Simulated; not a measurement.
# S4GeHgZn2Si, r2SCAN: a self-consistent calculation at fixed positions

Program: an electronic-structure code (development build), plane waves with its own PAW datasets. The cell is a crystal's, with a point defect. It was generated, and needn't be a real material.

## Input

Lengths are in Å, energies in eV and positions fractional. Keys for the starting density, mixing and convergence are left out.

```yaml
crystal:
  lattice:
    - [0.002167, 5.604596, -0.002774]
    - [5.600441, 0.002167, 0.007414]
    - [2.794182, 2.806046, -5.379805]
  atoms:
    - { symbol: S, position: [0.414025, 0.383843, 0.723208] }
    - { symbol: S, position: [0.580503, 0.112928, 0.293032] }
    - { symbol: S, position: [0.865445, 0.867025, 0.754681] }
    - { symbol: S, position: [0.156919, 0.612365, 0.24947] }
    - { symbol: Ge, position: [0.483967, 0.490845, 0.997211] }
    - { symbol: Hg, position: [0.006157, 0.992587, 0.996103] }
    - { symbol: Zn, position: [0.765098, 0.25559, 0.468875] }
    - { symbol: Zn, position: [0.262608, 0.75279, 0.483776] }
    - { symbol: Si, position: [0.401042, 0.982662, 0.097178] }
kpoints:
  mp_grid: { grid: [4, 4, 4], shift: [0.0, 0.0, 0.0] }
magnetization:
  spin_polarized: false
scf:
  occupations: { method: fermi_dirac }
  lower_state_search: "off"
hamiltonian:
  pseudopotentials: { kind: paw }
  xc: r2scan
total_charge: -1
basis:
  ecutwfc: 500
```

## Result

- Free energy: -29029.5476 eV per cell, -3225.5053 eV per atom (its zero depends on the PAW datasets)
- Energy extrapolated to zero smearing: -29029.4757 eV per cell
- Valence electrons: 87
- k-points at the start of the run: 36
- Spin: not polarised

Electrons near each atom are the smooth valence density's integral over a sphere (radii in Å: S 1.32, Ge 1.40, Hg 1.40, Zn 1.40, Si 1.40). The spheres may overlap, only waves up to 11 Å⁻¹ are summed, and the values aren't ionic charges.

| Atom | Electrons |
|---|---|
| S 1 | 5.57 |
| S 2 | 5.71 |
| S 3 | 5.48 |
| S 4 | 5.83 |
| Ge 5 | 13.23 |
| Hg 6 | 18.86 |
| Zn 7 | 11.50 |
| Zn 8 | 11.89 |
| Si 9 | 4.20 |

Long-wave Fourier components of the smooth valence density, as its integral over the cell times exp(-iG·r), in electrons:

| h k l | d, Å | Re | Im |
|---|---|---|---|
| 0 0 1 | 5.382 | 8.70 | -3.99 |
| 0 1 0 | 4.974 | 6.78 | 0.60 |
| 1 0 1 | 4.973 | 2.10 | -1.23 |
| 1 0 0 | 4.969 | 0.49 | -3.84 |
| 0 1 1 | 4.963 | 5.51 | 0.09 |
| 1 1 1 | 3.963 | 4.72 | 1.55 |
| 1 -1 0 | 3.960 | 5.52 | -1.04 |
| 1 -1 1 | 3.194 | 40.1 | 13.0 |
| 1 1 0 | 3.193 | 39.1 | 10.1 |
| 1 1 2 | 3.189 | 38.1 | -5.05 |
| 1 -1 -1 | 3.186 | 39.0 | -16.9 |
| 0 1 -1 | 3.025 | 4.71 | 1.44 |
| 1 0 2 | 3.023 | 0.19 | -0.72 |
| 1 0 -1 | 3.021 | 4.44 | -2.73 |

This state isn't known to be the ground state.
